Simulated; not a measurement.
# Si2Os2Ho, LDA: a self-consistent calculation at fixed positions

Program: an electronic-structure code (development build), plane waves with its own PAW datasets. The cell is strained, with displaced atoms. It was generated, and needn't be a real material.

## Input

Lengths are in Å, energies in eV and positions fractional. Keys for the starting density, mixing and convergence are left out.

```yaml
crystal:
  lattice:
    - [0.049339, 4.152925, -0.03709]
    - [4.135748, 0.049339, -0.046421]
    - [2.146941, 2.144596, -4.89763]
  atoms:
    - { symbol: Si, position: [0.418818, 0.443021, 0.204602] }
    - { symbol: Si, position: [0.619962, 0.634868, 0.757052] }
    - { symbol: Os, position: [0.737662, 0.26557, 0.475015], spin: 2, spin_axis: [1.0, 0.0, 0.0] }
    - { symbol: Os, position: [0.220664, 0.731409, 0.512861], spin: 2, spin_axis: [-0.5, 0.86602, 0.0] }
    - { symbol: Ho, position: [0.987652, 0.955594, 0.988775], spin: 4, spin_axis: [-0.49999, -0.86603, 0.0] }
kpoints:
  mp_grid: { grid: [5, 5, 4], shift: [0.0, 0.0, 0.0] }
magnetization:
  noncollinear: true
  spin_orbit: false
scf:
  occupations: { method: methfessel_paxton, width: 0.037 }
hamiltonian:
  pseudopotentials: { kind: paw }
  xc: lda
basis:
  ecutwfc: 420
```

## Result

- Free energy: -34555.6680 eV per cell, -6911.1336 eV per atom (its zero depends on the PAW datasets)
- Energy extrapolated to zero smearing: -34555.6678 eV per cell
- Valence electrons: 61
- k-points at the start of the run: 51
- Spin: spinor wavefunctions
- Total spin moment of the cell: about (-1.9, -3.2, 0.0) μB

Electrons near each atom are the smooth valence density's integral over a sphere (radii in Å: Si 1.40, Os 1.40, Ho 1.40). The spheres may overlap, only waves up to 11 Å⁻¹ are summed, and the values aren't ionic charges. The spin moments are the program's own, under a smooth weight round each atom that overlaps its neighbours', so an atom can show some of a neighbour's spin and they needn't add up to the total.

| Atom | Electrons | Spin moment (x, y, z), μB |
|---|---|---|
| Si 1 | 4.09 | 0.00, 0.00, 0.00 |
| Si 2 | 4.20 | 0.00, 0.00, 0.00 |
| Os 3 | 15.03 | -0.02, -0.03, 0.00 |
| Os 4 | 15.05 | -0.02, -0.03, 0.00 |
| Ho 5 | 18.98 | -1.76, -3.05, 0.00 |

Long-wave Fourier components of the smooth valence density, as its integral over the cell times exp(-iG·r), in electrons:

| h k l | d, Å | Re | Im |
|---|---|---|---|
| 0 0 1 | 4.854 | -7.34 | 0.35 |
| 1 0 1 | 3.842 | 14.3 | 2.57 |
| 0 1 1 | 3.834 | 11.8 | 5.69 |
| 1 0 0 | 3.793 | 13.8 | 1.73 |
| 0 1 0 | 3.774 | 9.58 | 5.02 |
| 1 1 1 | 2.965 | -3.48 | 1.77 |
| 1 -1 0 | 2.896 | -2.49 | -4.54 |
| 0 1 2 | 2.576 | 13.7 | 5.05 |
| 1 0 2 | 2.574 | 9.69 | 2.08 |
| 1 1 2 | 2.562 | 25.2 | 9.00 |
| 1 0 -1 | 2.531 | 9.78 | -0.30 |
| 0 1 -1 | 2.521 | 15.3 | 2.16 |
| 1 1 0 | 2.499 | 25.5 | 5.98 |
| 1 -1 -1 | 2.490 | 25.8 | -1.91 |

A later search on this cell and these settings reached a state 1.9 meV per atom lower, so the state above isn't the ground state. An open f shell has many self-consistent states, and a run often ends in a higher one.
